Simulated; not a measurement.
# LaPdGe3, r2SCAN: a self-consistent calculation at fixed positions

Program: an electronic-structure code (development build), plane waves with its own PAW datasets. The cell is a known structure type with other elements put in, then strained and with its atoms displaced. It was generated, and needn't be a real material.

## Input

Lengths are in Å, energies in eV and positions fractional. Keys for the starting density, mixing and convergence are left out.

```yaml
crystal:
  lattice:
    - [-0.018458, 4.515723, -0.062821]
    - [4.493121, -0.018458, 0.093575]
    - [2.130461, 2.320379, -5.19211]
  atoms:
    - { symbol: La, position: [0.007001, 0.007987, 0.001752] }
    - { symbol: Pd, position: [0.669703, 0.656299, 0.677667] }
    - { symbol: Ge, position: [0.439136, 0.443012, 0.138144] }
    - { symbol: Ge, position: [0.758194, 0.258836, 0.48225] }
    - { symbol: Ge, position: [0.253143, 0.758507, 0.494472] }
kpoints:
  mp_grid: { grid: [5, 4, 4], shift: [0.0, 0.0, 0.0] }
magnetization:
  spin_polarized: false
scf:
  occupations: { method: fermi_dirac, width: 0.0225 }
  lower_state_search: "off"
hamiltonian:
  pseudopotentials: { kind: paw }
  xc: r2scan
basis:
  ecutwfc: 500
```

## Result

- Free energy: -26162.2107 eV per cell, -5232.4421 eV per atom (its zero depends on the PAW datasets)
- Energy extrapolated to zero smearing: -26162.2093 eV per cell
- Valence electrons: 71
- k-points at the start of the run: 42
- Spin: not polarised

Electrons near each atom are the smooth valence density's integral over a sphere (radii in Å: La 1.40, Pd 1.40, Ge 1.40). The spheres may overlap, only waves up to 11 Å⁻¹ are summed, and the values aren't ionic charges.

| Atom | Electrons |
|---|---|
| La 1 | 8.11 |
| Pd 2 | 17.64 |
| Ge 3 | 12.98 |
| Ge 4 | 12.98 |
| Ge 5 | 12.99 |

Long-wave Fourier components of the smooth valence density, as its integral over the cell times exp(-iG·r), in electrons:

| h k l | d, Å | Re | Im |
|---|---|---|---|
| 0 0 1 | 5.203 | -15.6 | 2.70 |
| 0 1 0 | 4.186 | -12.4 | 7.59 |
| 1 0 1 | 4.184 | -11.6 | -6.73 |
| 1 0 0 | 4.101 | -10.9 | 7.93 |
| 0 1 1 | 4.062 | -11.8 | -7.11 |
| 1 -1 0 | 3.195 | 6.50 | -1.14 |
| 1 1 1 | 3.172 | 6.35 | -1.67 |
| 0 1 -1 | 2.801 | 12.0 | -7.49 |
| 1 0 2 | 2.788 | 11.1 | 6.97 |
| 1 -1 1 | 2.784 | 24.1 | 4.98 |
| 1 1 0 | 2.720 | 23.2 | -5.32 |
| 1 0 -1 | 2.715 | 10.1 | -8.10 |
| 1 1 2 | 2.696 | 21.7 | 2.69 |
| 0 1 2 | 2.692 | 13.4 | 8.03 |

This state isn't known to be the ground state.
